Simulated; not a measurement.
# SbBi2NaF6, r2SCAN: a self-consistent calculation at fixed positions

Program: an electronic-structure code (development build), plane waves with its own PAW datasets. The cell is a slab in vacuum. It was generated, and needn't be a real material.

## Input

Lengths are in Å, energies in eV and positions fractional. Keys for the starting density, mixing and convergence are left out.

```yaml
crystal:
  lattice:
    - [6.120636, 0.0, 0.0]
    - [0.01587, 8.619267, 0.0]
    - [0.0, 0.0, 14.610938]
  atoms:
    - { symbol: Sb, position: [0.145931, 0.136391, 0.047622] }
    - { symbol: Bi, position: [0.619828, 0.372977, 0.051412] }
    - { symbol: Bi, position: [0.612534, 0.855088, 0.048579] }
    - { symbol: Na, position: [0.122738, 0.626523, 0.052585] }
    - { symbol: F, position: [0.139371, 0.351249, 0.055548] }
    - { symbol: F, position: [0.369142, 0.119026, 0.137879] }
    - { symbol: F, position: [0.139127, 0.883699, 0.061573] }
    - { symbol: F, position: [0.372118, 0.616489, 0.163807] }
    - { symbol: F, position: [0.867199, 0.608045, 0.160024] }
    - { symbol: F, position: [0.88328, 0.120319, 0.152198] }
kpoints:
  mp_grid: { grid: [3, 2, 1], shift: [0.5, 0.5, 0.0] }
magnetization:
  spin_polarized: false
scf:
  occupations: { method: fermi_dirac }
  lower_state_search: "off"
hamiltonian:
  pseudopotentials: { kind: paw }
  xc: r2scan
basis:
  ecutwfc: 500
```

## Result

- Free energy: -37663.2345 eV per cell, -3766.3235 eV per atom (its zero depends on the PAW datasets)
- Energy extrapolated to zero smearing: -37663.1250 eV per cell
- Valence electrons: 96
- k-points at the start of the run: 3
- Spin: not polarised

Electrons near each atom are the smooth valence density's integral over a sphere (radii in Å: Sb 1.40, Bi 1.40, Na 1.40, F 0.96). The spheres may overlap, only waves up to 11 Å⁻¹ are summed, and the values aren't ionic charges.

| Atom | Electrons |
|---|---|
| Sb 1 | 13.38 |
| Bi 2 | 12.45 |
| Bi 3 | 12.42 |
| Na 4 | 8.37 |
| F 5 | 6.80 |
| F 6 | 6.74 |
| F 7 | 6.69 |
| F 8 | 6.57 |
| F 9 | 6.57 |
| F 10 | 6.63 |

Long-wave Fourier components of the smooth valence density, as its integral over the cell times exp(-iG·r), in electrons:

| h k l | d, Å | Re | Im |
|---|---|---|---|
| 0 0 1 | 14.611 | 78.2 | -44.2 |
| 0 1 0 | 8.619 | 2.31 | -4.46 |
| 0 1 1 | 7.424 | 2.62 | -4.41 |
| 0 1 -1 | 7.424 | 3.93 | -5.35 |
| 0 0 2 | 7.306 | 38.7 | -62.1 |
| 1 0 0 | 6.121 | 3.88 | -9.59 |
| 1 0 1 | 5.645 | -0.06 | -11.3 |
| 1 0 -1 | 5.645 | 6.74 | -7.04 |
| 0 1 2 | 5.573 | 1.75 | -6.21 |
| 0 1 -2 | 5.573 | 6.97 | -3.60 |
| 1 1 0 | 4.995 | -1.95 | -8.05 |
| 1 -1 0 | 4.986 | 6.42 | -1.13 |
| 0 0 3 | 4.870 | 5.81 | -51.0 |
| 1 1 1 | 4.726 | -5.25 | -7.46 |

This state isn't known to be the ground state.
